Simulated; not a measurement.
# ZnMo2S4, PBEsol with spin-orbit coupling: a self-consistent calculation at fixed positions

Program: an electronic-structure code (development build), plane waves with its own PAW datasets. The cell is a known structure type with other elements put in, then strained and with its atoms displaced. It was generated, and needn't be a real material.

## Input

Lengths are in Å, energies in eV and positions fractional. Keys for the starting density, mixing and convergence are left out.

```yaml
crystal:
  lattice:
    - [0.043244, 5.407455, 0.03314]
    - [5.29929, 0.043244, 0.06676]
    - [2.60515, 2.692528, -5.167211]
  atoms:
    - { symbol: Zn, position: [0.006701, 0.995302, 0.016559] }
    - { symbol: Mo, position: [0.755097, 0.247597, 0.507539], spin: 2, spin_axis: [1.0, 0.0, 0.0] }
    - { symbol: S, position: [0.385701, 0.401924, 0.734046] }
    - { symbol: S, position: [0.592828, 0.122942, 0.264289] }
    - { symbol: S, position: [0.882459, 0.892737, 0.728824] }
    - { symbol: S, position: [0.137432, 0.630939, 0.252159] }
    - { symbol: Mo, position: [0.491207, 0.490658, 0.001944], spin: 2, spin_axis: [-0.5, 0.86602, 0.0] }
kpoints:
  mp_grid: { grid: [4, 4, 4], shift: [0.5, 0.5, 0.0] }
magnetization:
  noncollinear: true
  spin_orbit: true
scf:
  occupations: { method: gaussian, width: 0.1355 }
hamiltonian:
  pseudopotentials: { kind: paw_fr }
  xc: pbesol
basis:
  ecutwfc: 420
```

## Result

- Free energy: -16618.8986 eV per cell, -2374.1284 eV per atom (its zero depends on the PAW datasets)
- Energy extrapolated to zero smearing: -16618.8678 eV per cell
- Valence electrons: 64
- k-points at the start of the run: 64
- Spin: spinor wavefunctions
- Total spin moment of the cell: about (0.0, 0.0, 0.0) μB

Electrons near each atom are the smooth valence density's integral over a sphere (radii in Å: Zn 1.40, Mo 1.40, S 1.32). The spheres may overlap, only waves up to 11 Å⁻¹ are summed, and the values aren't ionic charges. The spin moments are the program's own, under a smooth weight round each atom that overlaps its neighbours', so an atom can show some of a neighbour's spin and they needn't add up to the total.

| Atom | Electrons | Spin moment (x, y, z), μB |
|---|---|---|
| Zn 1 | 11.35 | 0.00, 0.00, 0.00 |
| Mo 2 | 12.95 | 0.00, 0.00, 0.00 |
| S 3 | 5.57 | 0.00, 0.00, 0.00 |
| S 4 | 5.51 | 0.00, 0.00, 0.00 |
| S 5 | 5.53 | 0.00, 0.00, 0.00 |
| S 6 | 5.53 | 0.00, 0.00, 0.00 |
| Mo 7 | 12.94 | -0.01, 0.01, 0.00 |

Long-wave Fourier components of the smooth valence density, as its integral over the cell times exp(-iG·r), in electrons:

| h k l | d, Å | Re | Im |
|---|---|---|---|
| 0 0 1 | 5.216 | 8.78 | -0.73 |
| 1 0 0 | 4.824 | -1.19 | 8.92 |
| 1 0 1 | 4.777 | -2.41 | -12.2 |
| 0 1 0 | 4.772 | -0.45 | -10.7 |
| 0 1 1 | 4.676 | -0.63 | 9.21 |
| 1 1 1 | 3.814 | 9.23 | 1.06 |
| 1 -1 0 | 3.754 | 9.29 | -0.19 |
| 1 1 0 | 3.119 | 25.3 | 11.6 |
| 1 -1 1 | 3.061 | 22.8 | 8.30 |
| 1 1 2 | 3.041 | 23.6 | -12.7 |
| 1 -1 -1 | 3.033 | 24.4 | -10.2 |
| 0 1 -1 | 2.941 | -0.01 | 8.31 |
| 1 0 -1 | 2.941 | 1.57 | -8.11 |
| 1 0 2 | 2.909 | 1.93 | 5.18 |

This state isn't known to be the ground state.
